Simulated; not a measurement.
# Al8Eu4, PBE: a self-consistent calculation at fixed positions

Program: an electronic-structure code (development build), plane waves with its own PAW datasets. The cell is strained, with displaced atoms. It was generated, and needn't be a real material.

## Input

Lengths are in Å, energies in eV and positions fractional. Keys for the starting density, mixing and convergence are left out.

```yaml
crystal:
  lattice:
    - [-4.164743, -0.001538, 4.159845]
    - [4.149957, 0.000908, 4.145059]
    - [0.002445, 8.351007, -0.00063]
  atoms:
    - { symbol: Al, position: [0.981918, 0.225043, 0.637505] }
    - { symbol: Al, position: [0.490218, 0.753406, 0.12679] }
    - { symbol: Al, position: [0.215708, 0.517324, 0.865722] }
    - { symbol: Al, position: [0.736525, 0.011477, 0.373881] }
    - { symbol: Al, position: [0.248536, 0.000614, 0.346571] }
    - { symbol: Al, position: [0.748388, 0.499458, 0.877316] }
    - { symbol: Al, position: [0.001022, 0.772702, 0.64193] }
    - { symbol: Al, position: [0.529281, 0.263701, 0.10169] }
    - { symbol: Eu, position: [0.002333, 0.985236, 0.021762] }
    - { symbol: Eu, position: [0.500942, 0.54769, 0.511988] }
    - { symbol: Eu, position: [0.00668, 0.491915, 0.239704] }
    - { symbol: Eu, position: [0.51631, 0.999291, 0.746304] }
kpoints:
  mp_grid: { grid: [3, 3, 2], shift: [0.5, 0.5, 0.5] }
magnetization:
  spin_polarized: false
scf:
  occupations: { method: fermi_dirac }
  lower_state_search: "off"
hamiltonian:
  pseudopotentials: { kind: paw }
  xc: pbe
basis:
  ecutwfc: 420
```

## Result

- Free energy: -39344.1118 eV per cell, -3278.6760 eV per atom (its zero depends on the PAW datasets)
- Energy extrapolated to zero smearing: -39342.4481 eV per cell
- Valence electrons: 92
- k-points at the start of the run: 9
- Spin: not polarised

Electrons near each atom are the smooth valence density's integral over a sphere (radii in Å: Al 1.40, Eu 1.40). The spheres may overlap, only waves up to 11 Å⁻¹ are summed, and the values aren't ionic charges.

| Atom | Electrons |
|---|---|
| Al 1 | 1.93 |
| Al 2 | 1.95 |
| Al 3 | 1.95 |
| Al 4 | 1.92 |
| Al 5 | 1.93 |
| Al 6 | 1.99 |
| Al 7 | 1.97 |
| Al 8 | 1.94 |
| Eu 9 | 14.77 |
| Eu 10 | 14.73 |
| Eu 11 | 14.73 |
| Eu 12 | 14.75 |

Long-wave Fourier components of the smooth valence density, as its integral over the cell times exp(-iG·r), in electrons:

| h k l | d, Å | Re | Im |
|---|---|---|---|
| 0 0 1 | 8.351 | 1.39 | -0.58 |
| 1 0 0 | 5.886 | 0.36 | 1.25 |
| 0 1 0 | 5.865 | 1.12 | 4.97 |
| 1 0 -1 | 4.812 | 25.2 | 23.6 |
| 1 0 1 | 4.810 | 21.0 | -24.4 |
| 0 1 1 | 4.801 | 18.7 | 16.4 |
| 0 1 -1 | 4.799 | 20.5 | -21.7 |
| 0 0 2 | 4.176 | -1.25 | -7.35 |
| 1 -1 0 | 4.157 | -1.09 | 4.61 |
| 1 1 0 | 4.152 | 0.32 | -1.66 |
| 1 -1 -1 | 3.723 | 0.08 | -4.23 |
| 1 -1 1 | 3.721 | -1.08 | -5.45 |
| 1 1 -1 | 3.718 | 1.10 | 4.81 |
| 1 1 1 | 3.718 | -1.33 | 3.53 |

This state isn't known to be the ground state.
